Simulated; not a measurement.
# Mn4Rh8Sn4, r2SCAN: a self-consistent calculation at fixed positions

Program: an electronic-structure code (development build), plane waves with its own PAW datasets. The cell is a crystal's, with a point defect. It was generated, and needn't be a real material.

## Input

Lengths are in Å, energies in eV and positions fractional. Keys for the starting density, mixing and convergence are left out.

```yaml
crystal:
  lattice:
    - [-0.007183, 0.064508, 6.406383]
    - [6.3252, -0.018813, -0.007183]
    - [3.140195, 6.387725, 3.264108]
  atoms:
    - { symbol: Mn, position: [0.992952, 0.937028, 0.021974], spin: 4.5 }
    - { symbol: Mn, position: [0.52239, 0.47039, 0.948332], spin: 4.5 }
    - { symbol: Mn, position: [0.726873, 0.258042, 0.514301], spin: -4.5 }
    - { symbol: Mn, position: [0.260273, 0.755585, 0.502644], spin: -4.5 }
    - { symbol: Rh, position: [0.111789, 0.185275, 0.264336], spin: 1.0 }
    - { symbol: Rh, position: [0.592043, 0.655829, 0.254736], spin: 1.0 }
    - { symbol: Rh, position: [0.863491, 0.357158, 0.75834], spin: -1.0 }
    - { symbol: Sn, position: [0.387964, 0.957358, 0.752829] }
    - { symbol: Rh, position: [0.366032, 0.343558, 0.747616], spin: 1.0 }
    - { symbol: Rh, position: [0.900936, 0.922111, 0.71741], spin: -1.0 }
    - { symbol: Rh, position: [0.609788, 0.145663, 0.207222], spin: 1.0 }
    - { symbol: Rh, position: [0.159903, 0.638725, 0.190818], spin: 1.0 }
    - { symbol: Sn, position: [0.222352, 0.2326, 0.535362] }
    - { symbol: Rh, position: [0.762942, 0.792062, 0.427839], spin: -1.0 }
    - { symbol: Sn, position: [0.531122, 0.986227, 0.003969] }
    - { symbol: Sn, position: [0.975292, 0.468273, 0.986446] }
kpoints:
  mp_grid: { grid: [3, 3, 3], shift: [0.0, 0.5, 0.0] }
magnetization:
  spin_polarized: true
scf:
  occupations: { method: fermi_dirac, width: 0.0836 }
hamiltonian:
  pseudopotentials: { kind: paw }
  xc: r2scan
basis:
  ecutwfc: 500
```

## Result

- Free energy: -91090.2458 eV per cell, -5693.1404 eV per atom (its zero depends on the PAW datasets)
- Energy extrapolated to zero smearing: -91090.1165 eV per cell
- Valence electrons: 252
- k-points at the start of the run: 14
- Spin: collinear

Electrons near each atom are the smooth valence density's integral over a sphere (radii in Å: Mn 1.40, Rh 1.40, Sn 1.40). The spheres may overlap, only waves up to 11 Å⁻¹ are summed, and the values aren't ionic charges. The spin moments are the program's own, from other spheres that don't overlap.

| Atom | Electrons | Spin moment, μB |
|---|---|---|
| Mn 1 | 14.54 | 3.63 |
| Mn 2 | 14.36 | 3.84 |
| Mn 3 | 14.45 | -3.71 |
| Mn 4 | 14.11 | -4.03 |
| Rh 5 | 16.30 | -0.09 |
| Rh 6 | 16.50 | -0.23 |
| Rh 7 | 16.56 | 0.03 |
| Sn 8 | 12.88 | 0.01 |
| Rh 9 | 16.60 | -0.05 |
| Rh 10 | 16.51 | -0.05 |
| Rh 11 | 16.54 | -0.03 |
| Rh 12 | 16.34 | 0.09 |
| Sn 13 | 12.82 | 0.01 |
| Rh 14 | 16.15 | -0.64 |
| Sn 15 | 12.85 | 0.00 |
| Sn 16 | 12.47 | -0.01 |

Long-wave Fourier components of the smooth valence density, as the integral over the cell of the density times exp(-iG·r), in electrons:

| h k l | d, Å | Re | Im |
|---|---|---|---|
| 0 0 1 | 6.364 | 3.33 | -1.20 |
| 1 0 1 | 5.769 | 0.08 | 4.42 |
| 0 1 0 | 5.678 | 8.37 | -11.6 |
| 1 0 0 | 5.676 | -0.94 | 6.40 |
| 0 1 1 | 5.651 | 14.8 | 0.58 |
| 1 -1 0 | 4.505 | 3.85 | 2.41 |
| 1 1 1 | 4.496 | -0.83 | 13.6 |
| 1 -1 1 | 3.709 | 7.05 | -5.36 |
| 1 1 2 | 3.689 | 30.8 | -4.57 |
| 1 1 0 | 3.655 | 5.83 | 7.78 |
| 1 -1 -1 | 3.646 | -22.0 | -7.22 |
| 1 0 2 | 3.570 | -8.90 | -3.72 |
| 0 1 -1 | 3.533 | -26.5 | -0.27 |
| 0 1 2 | 3.514 | -5.27 | 2.81 |

This state isn't known to be the ground state.
